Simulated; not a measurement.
# Ba12P12Na12, r2SCAN: a self-consistent calculation at fixed positions

Program: an electronic-structure code (development build), plane waves with its own PAW datasets. The cell is a slab in vacuum. It was generated, and needn't be a real material.

## Input

Lengths are in Å, energies in eV and positions fractional. Keys for the starting density, mixing and convergence are left out.

```yaml
crystal:
  lattice:
    - [7.809306, 0.0, 0.0]
    - [-0.013946, -4.650689, 0.0]
    - [0.0, 0.0, 42.8076289]
  atoms:
    - { symbol: Ba, position: [0.838865, 0.532906, 0.26556269] }
    - { symbol: Ba, position: [0.328777, 0.602207, 0.42559025] }
    - { symbol: Ba, position: [0.804162, 0.648341, 0.58317735] }
    - { symbol: Ba, position: [0.286969, 0.725413, 0.74507901] }
    - { symbol: Ba, position: [0.493749, 0.524628, 0.19982048] }
    - { symbol: Ba, position: [0.95817, 0.565525, 0.35673941] }
    - { symbol: Ba, position: [0.437271, 0.633845, 0.51782372] }
    - { symbol: Ba, position: [0.912997, 0.695684, 0.6785793] }
    - { symbol: Ba, position: [0.339767, 0.545602, 0.29261226] }
    - { symbol: Ba, position: [0.818634, 0.597606, 0.45235128] }
    - { symbol: Ba, position: [0.299004, 0.65729, 0.61203849] }
    - { symbol: Ba, position: [0.785199, 0.697378, 0.7718731] }
    - { symbol: P, position: [0.534846, 0.035388, 0.25196332] }
    - { symbol: P, position: [0.040472, 0.090319, 0.41116101] }
    - { symbol: P, position: [0.497462, 0.138873, 0.57256065] }
    - { symbol: P, position: [0.98458, 0.201887, 0.7294769] }
    - { symbol: P, position: [0.041424, 0.04428, 0.3054979] }
    - { symbol: P, position: [0.535851, 0.103194, 0.46262317] }
    - { symbol: P, position: [0.012493, 0.172139, 0.62539132] }
    - { symbol: P, position: [0.469892, 0.226272, 0.78595574] }
    - { symbol: Na, position: [0.650746, 0.033898, 0.32146894] }
    - { symbol: Na, position: [0.145512, 0.112166, 0.4796867] }
    - { symbol: Na, position: [0.620344, 0.172027, 0.63804292] }
    - { symbol: Na, position: [0.092948, 0.216134, 0.80143726] }
    - { symbol: Na, position: [0.826508, 0.991023, 0.20005363] }
    - { symbol: Na, position: [0.291502, 0.051763, 0.35639371] }
    - { symbol: Na, position: [0.776558, 0.10667, 0.51606037] }
    - { symbol: Na, position: [0.263569, 0.19032, 0.67953333] }
    - { symbol: Na, position: [0.168934, 0.022631, 0.23611823] }
    - { symbol: Na, position: [0.657469, 0.100066, 0.39734011] }
    - { symbol: Na, position: [0.142164, 0.141764, 0.55641542] }
    - { symbol: Na, position: [0.60427, 0.188776, 0.71596953] }
    - { symbol: P, position: [0.062911, 0.494746, 0.19856274] }
    - { symbol: P, position: [0.536053, 0.561421, 0.35751478] }
    - { symbol: P, position: [0.034688, 0.612671, 0.51634712] }
    - { symbol: P, position: [0.485873, 0.672718, 0.67728404] }
kpoints:
  mp_grid: { grid: [3, 4, 1], shift: [0.0, 0.0, 0.0] }
magnetization:
  spin_polarized: false
scf:
  occupations: { method: fermi_dirac }
  lower_state_search: "off"
hamiltonian:
  pseudopotentials: { kind: paw }
  xc: r2scan
efield:
  axis: 3
  dipole_correction: true
basis:
  ecutwfc: 500
```

## Result

- Free energy: -98576.8553 eV per cell, -2738.2460 eV per atom (its zero depends on the PAW datasets)
- Energy extrapolated to zero smearing: -98576.8033 eV per cell
- Valence electrons: 288
- k-points at the start of the run: 7
- Spin: not polarised

Electrons near each atom are the smooth valence density's integral over a sphere (radii in Å: Ba 1.40, P 1.39, Na 1.40). The spheres may overlap, only waves up to 11 Å⁻¹ are summed, and the values aren't ionic charges.

| Atom | Electrons |
|---|---|
| Ba 1 | 7.38 |
| Ba 2 | 7.38 |
| Ba 3 | 7.36 |
| Ba 4 | 7.39 |
| Ba 5 | 7.35 |
| Ba 6 | 7.38 |
| Ba 7 | 7.38 |
| Ba 8 | 7.38 |
| Ba 9 | 7.39 |
| Ba 10 | 7.39 |
| Ba 11 | 7.40 |
| Ba 12 | 7.35 |
| P 13 | 4.42 |
| P 14 | 4.40 |
| P 15 | 4.43 |
| P 16 | 4.41 |
| P 17 | 4.43 |
| P 18 | 4.45 |
| P 19 | 4.40 |
| P 20 | 4.23 |
| Na 21 | 8.33 |
| Na 22 | 8.33 |
| Na 23 | 8.31 |
| Na 24 | 8.22 |
| Na 25 | 8.29 |
| Na 26 | 8.34 |
| Na 27 | 8.31 |
| Na 28 | 8.34 |
| Na 29 | 8.34 |
| Na 30 | 8.33 |
| Na 31 | 8.34 |
| Na 32 | 8.33 |
| P 33 | 4.21 |
| P 34 | 4.39 |
| P 35 | 4.39 |
| P 36 | 4.39 |

Long-wave Fourier components of the smooth valence density, as its integral over the cell times exp(-iG·r), in electrons:

| h k l | d, Å | Re | Im |
|---|---|---|---|
| 0 0 1 | 42.808 | -129 | -7.34 |
| 0 0 2 | 21.404 | -54.3 | -4.82 |
| 0 0 3 | 14.269 | 11.8 | 2.32 |
| 0 0 4 | 10.702 | 33.3 | 8.09 |
| 0 0 5 | 8.562 | 12.7 | 4.38 |
| 1 0 0 | 7.809 | 0.18 | -1.64 |
| 1 0 1 | 7.683 | 8.07 | 1.29 |
| 1 0 -1 | 7.683 | -1.81 | 1.09 |
| 1 0 2 | 7.336 | 3.43 | 0.46 |
| 1 0 -2 | 7.336 | 0.95 | -0.37 |
| 0 0 6 | 7.135 | 0.56 | -11.6 |
| 1 0 3 | 6.851 | -14.4 | 3.42 |
| 1 0 -3 | 6.851 | -15.9 | -4.34 |
| 1 0 4 | 6.308 | 3.22 | -6.25 |

This state isn't known to be the ground state.
